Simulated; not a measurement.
# In2S2O6, PBE: a self-consistent calculation at fixed positions

Program: an electronic-structure code (development build), plane waves with its own PAW datasets. The cell is a known structure type with other elements put in, at an estimated volume. It was generated, and needn't be a real material.

## Input

Lengths are in Å, energies in eV and positions fractional. Keys for the starting density, mixing and convergence are left out.

```yaml
crystal:
  lattice:
    - [3.508369, 0.0, 0.0]
    - [-1.754185, 3.03834, 0.0]
    - [0.0, 0.0, 12.838711]
  atoms:
    - { symbol: In, position: [0.0, 0.0, 0.0] }
    - { symbol: In, position: [0.0, 0.0, 0.5] }
    - { symbol: S, position: [0.66667, 0.33333, 0.25] }
    - { symbol: S, position: [0.33333, 0.66667, 0.75] }
    - { symbol: O, position: [0.66667, 0.33333, 0.085] }
    - { symbol: O, position: [0.33333, 0.66667, 0.585] }
    - { symbol: O, position: [0.66667, 0.33333, 0.415] }
    - { symbol: O, position: [0.33333, 0.66667, 0.915] }
    - { symbol: O, position: [0.0, 0.0, 0.25] }
    - { symbol: O, position: [0.0, 0.0, 0.75] }
kpoints:
  mp_grid: { grid: [6, 6, 2], shift: [0.0, 0.0, 0.5] }
magnetization:
  spin_polarized: false
scf:
  occupations: { method: fermi_dirac }
  lower_state_search: "off"
hamiltonian:
  pseudopotentials: { kind: paw }
  xc: pbe
basis:
  ecutwfc: 420
```

## Result

- Free energy: -16393.9883 eV per cell, -1639.3988 eV per atom (its zero depends on the PAW datasets)
- Energy extrapolated to zero smearing: -16393.9020 eV per cell
- Valence electrons: 74
- k-points at the start of the run: 7
- Spin: not polarised

Electrons near each atom are the smooth valence density's integral over a sphere (radii in Å: In 1.40, S 1.32, O 0.95). The spheres may overlap, only waves up to 11 Å⁻¹ are summed, and the values aren't ionic charges.

| Atom | Electrons |
|---|---|
| In 1 | 11.31 |
| In 2 | 11.31 |
| S 3 | 5.10 |
| S 4 | 5.10 |
| O 5 | 5.55 |
| O 6 | 5.55 |
| O 7 | 5.55 |
| O 8 | 5.55 |
| O 9 | 5.49 |
| O 10 | 5.49 |

Long-wave Fourier components of the smooth valence density, as its integral over the cell times exp(-iG·r), in electrons:

| h k l | d, Å | Re | Im |
|---|---|---|---|
| 0 0 2 | 6.419 | 12.3 | 0.00 |
| 0 0 4 | 3.210 | 20.3 | 0.00 |
| 0 1 0 | 3.038 | 12.6 | 0.00 |
| 1 0 0 | 3.038 | 12.6 | 0.00 |
| 1 -1 0 | 3.038 | 12.6 | 0.00 |
| 0 1 1 | 2.957 | -11.8 | 0.00 |
| 0 1 -1 | 2.957 | 11.8 | 0.00 |
| 1 0 1 | 2.957 | 11.8 | 0.00 |
| 1 0 -1 | 2.957 | -11.8 | 0.00 |
| 1 -1 1 | 2.957 | -11.8 | 0.00 |
| 1 -1 -1 | 2.957 | 11.8 | 0.00 |
| 0 1 2 | 2.746 | 3.61 | 0.00 |
| 0 1 -2 | 2.746 | 3.61 | 0.00 |
| 1 0 2 | 2.746 | 3.61 | 0.00 |

This state isn't known to be the ground state.
